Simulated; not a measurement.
# Ag2, r2SCAN: a self-consistent calculation at fixed positions

Program: an electronic-structure code (development build), plane waves with its own PAW datasets. The system is an isolated atom, molecule or cluster in a periodic box.

## Input

Lengths are in Å, energies in eV and positions fractional. Keys for the starting density, mixing and convergence are left out.

```yaml
crystal:
  lattice:
    - [12.868256, 0.0, 0.0]
    - [0.0, 12.533953, 0.0]
    - [0.0, 0.0, 12.014204]
  atoms:
    - { symbol: Ag, position: [0.191944, 0.310545, 0.292412] }
    - { symbol: Ag, position: [0.067603, 0.451285, 0.425643] }
kpoints:
  mp_grid: { grid: [1, 1, 1], shift: [0.0, 0.0, 0.0] }
magnetization:
  spin_polarized: false
scf:
  occupations: { method: fermi_dirac }
  lower_state_search: "off"
hamiltonian:
  pseudopotentials: { kind: paw }
  xc: r2scan
basis:
  ecutwfc: 500
```

## Result

- Free energy: -15203.6254 eV per cell, -7601.8127 eV per atom (its zero depends on the PAW datasets)
- Energy extrapolated to zero smearing: -15203.6252 eV per cell
- Valence electrons: 38
- k-points at the start of the run: 1
- Spin: not polarised

Electrons near each atom are the smooth valence density's integral over a sphere (radii in Å: Ag 1.40). The spheres may overlap, only waves up to 11 Å⁻¹ are summed, and the values aren't ionic charges.

| Atom | Electrons |
|---|---|
| Ag 1 | 17.84 |
| Ag 2 | 17.84 |

Long-wave Fourier components of the smooth valence density, as its integral over the cell times exp(-iG·r), in electrons:

| h k l | d, Å | Re | Im |
|---|---|---|---|
| 1 0 0 | 12.868 | 23.5 | -25.0 |
| 0 1 0 | 12.534 | -24.5 | -22.8 |
| 0 0 1 | 12.014 | -21.4 | -26.2 |
| 1 1 0 | 8.979 | -35.9 | 2.42 |
| 1 -1 0 | 8.979 | -0.17 | 24.5 |
| 1 0 1 | 8.782 | -35.9 | -2.53 |
| 1 0 -1 | 8.782 | 3.25 | 24.8 |
| 0 1 1 | 8.673 | -1.49 | 23.6 |
| 0 1 -1 | 8.673 | 35.6 | -4.92 |
| 1 1 1 | 7.192 | 21.4 | 22.9 |
| 1 1 -1 | 7.192 | 19.0 | -26.7 |
| 1 -1 1 | 7.192 | 25.0 | -20.2 |
| 1 -1 -1 | 7.192 | -8.75 | -7.25 |
| 2 0 0 | 6.434 | -1.47 | -24.5 |

This state isn't known to be the ground state.
